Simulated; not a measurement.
# Ga4Ba, a composed functional: a self-consistent calculation at fixed positions

Program: an electronic-structure code (development build), plane waves with its own PAW datasets. The cell is strained, with displaced atoms. It was generated, and needn't be a real material.

## Input

Lengths are in Å, energies in eV and positions fractional. Keys for the starting density, mixing and convergence are left out.

```yaml
crystal:
  lattice:
    - [-0.056554, 4.602594, -0.003712]
    - [4.512423, -0.056554, -0.029684]
    - [2.263119, 2.27742, -5.391439]
  atoms:
    - { symbol: Ga, position: [0.697203, 0.236713, 0.489964] }
    - { symbol: Ga, position: [0.252807, 0.72362, 0.486985] }
    - { symbol: Ga, position: [0.390371, 0.385756, 0.285334] }
    - { symbol: Ga, position: [0.666431, 0.689255, 0.701694] }
    - { symbol: Ba, position: [0.099489, 0.949219, 0.970001] }
kpoints:
  mp_grid: { grid: [4, 4, 4], shift: [0.0, 0.0, 0.5] }
magnetization:
  spin_polarized: false
scf:
  occupations: { method: fermi_dirac }
  lower_state_search: "off"
hamiltonian:
  pseudopotentials: { kind: paw }
  xc:
    exchange: { pbe: { weight: 1.0, kappa: 1.097, mu: 0.2321 } }
    correlation: lda
basis:
  ecutwfc: 420
```

## Result

- Free energy: -21337.2956 eV per cell, -4267.4591 eV per atom (its zero depends on the PAW datasets)
- Energy extrapolated to zero smearing: -21337.2733 eV per cell
- Valence electrons: 62
- k-points at the start of the run: 32
- Spin: not polarised

Electrons near each atom are the smooth valence density's integral over a sphere (radii in Å: Ga 1.40, Ba 1.40). The spheres may overlap, only waves up to 11 Å⁻¹ are summed, and the values aren't ionic charges.

| Atom | Electrons |
|---|---|
| Ga 1 | 12.33 |
| Ga 2 | 12.24 |
| Ga 3 | 12.34 |
| Ga 4 | 12.20 |
| Ba 5 | 7.47 |

Long-wave Fourier components of the smooth valence density, as the integral over the cell of the density times exp(-iG·r), in electrons:

| h k l | d, Å | Re | Im |
|---|---|---|---|
| 0 0 1 | 5.374 | -21.9 | -0.61 |
| 1 0 1 | 4.233 | -3.59 | 0.09 |
| 1 0 0 | 4.227 | -12.8 | -1.42 |
| 0 1 1 | 4.179 | -7.47 | 5.55 |
| 0 1 0 | 4.140 | -7.66 | 4.46 |
| 1 -1 0 | 3.262 | 2.62 | -2.73 |
| 1 1 1 | 3.182 | 3.74 | -13.8 |
| 1 0 2 | 2.830 | 16.9 | -3.19 |
| 1 0 -1 | 2.824 | 20.8 | -5.38 |
| 0 1 2 | 2.824 | 17.2 | -0.84 |
| 1 -1 -1 | 2.799 | 15.3 | -3.42 |
| 0 1 -1 | 2.788 | 19.3 | -4.10 |
| 1 -1 1 | 2.779 | 13.2 | -0.79 |
| 1 1 2 | 2.751 | 14.1 | 8.91 |

This state isn't known to be the ground state.
